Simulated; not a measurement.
# Ho2Li, PBE: a self-consistent calculation at fixed positions

Program: an electronic-structure code (development build), plane waves with its own PAW datasets. The cell is a known structure type with other elements put in, at an estimated volume. It was generated, and needn't be a real material.

## Input

Lengths are in Å, energies in eV and positions fractional. Keys for the starting density, mixing and convergence are left out.

```yaml
crystal:
  lattice:
    - [1.83013572, 3.16988751, 0.0]
    - [-1.83013572, 3.16988751, 0.0]
    - [-1.83013572, 1.05662544, 6.35276315]
  atoms:
    - { symbol: Ho, position: [0.2639, 0.4722, 0.7917], spin: 4.0 }
    - { symbol: Ho, position: [0.7361, 0.5278, 0.2083], spin: 4.0 }
    - { symbol: Li, position: [0.0, 0.0, 0.0] }
kpoints:
  mp_grid: { grid: [6, 6, 3], shift: [0.0, 0.5, 0.5] }
magnetization:
  spin_polarized: true
scf:
  occupations: { method: fermi_dirac, width: 0.1225 }
hamiltonian:
  pseudopotentials: { kind: paw }
  xc: pbe
basis:
  ecutwfc: 420
```

## Result

- Free energy: -22840.0985 eV per cell, -7613.3662 eV per atom (its zero depends on the PAW datasets)
- Energy extrapolated to zero smearing: -22839.8860 eV per cell
- Valence electrons: 45
- k-points at the start of the run: 54 (the crystal's symmetry wasn't imposed)
- Spin: collinear
- Total spin moment of the cell: about 7.7 μB

Electrons near each atom are the smooth valence density's integral over a sphere (radii in Å: Ho 1.40, Li 1.40). The spheres may overlap, only waves up to 11 Å⁻¹ are summed, and the values aren't ionic charges. The spin moments are the program's own, from other spheres that don't overlap.

| Atom | Electrons | Spin moment, μB |
|---|---|---|
| Ho 1 | 19.03 | 3.52 |
| Ho 2 | 19.03 | 3.52 |
| Li 3 | 3.58 | 0.07 |

Long-wave Fourier components of the smooth valence density, as its integral over the cell times exp(-iG·r), in electrons:

| h k l | d, Å | Re | Im |
|---|---|---|---|
| 0 0 1 | 6.353 | 12.4 | 0.00 |
| 0 0 2 | 3.176 | -22.3 | 0.00 |
| 1 1 0 | 3.127 | -0.60 | 0.00 |
| 1 0 0 | 3.127 | -0.60 | 0.00 |
| 0 1 1 | 3.127 | -0.60 | 0.00 |
| 1 0 -1 | 3.008 | -24.8 | 0.00 |
| 0 1 0 | 3.008 | -24.8 | 0.00 |
| 1 1 1 | 3.008 | -24.8 | 0.00 |
| 1 1 -1 | 2.639 | 24.7 | 0.00 |
| 0 1 2 | 2.639 | 24.7 | 0.00 |
| 1 0 1 | 2.639 | 24.7 | 0.00 |
| 1 0 -2 | 2.437 | -8.11 | 0.00 |
| 0 1 -1 | 2.437 | -8.11 | 0.00 |
| 1 1 2 | 2.437 | -8.11 | 0.00 |

This state isn't known to be the ground state. An open f shell has many self-consistent states, and a run often ends in a higher one.
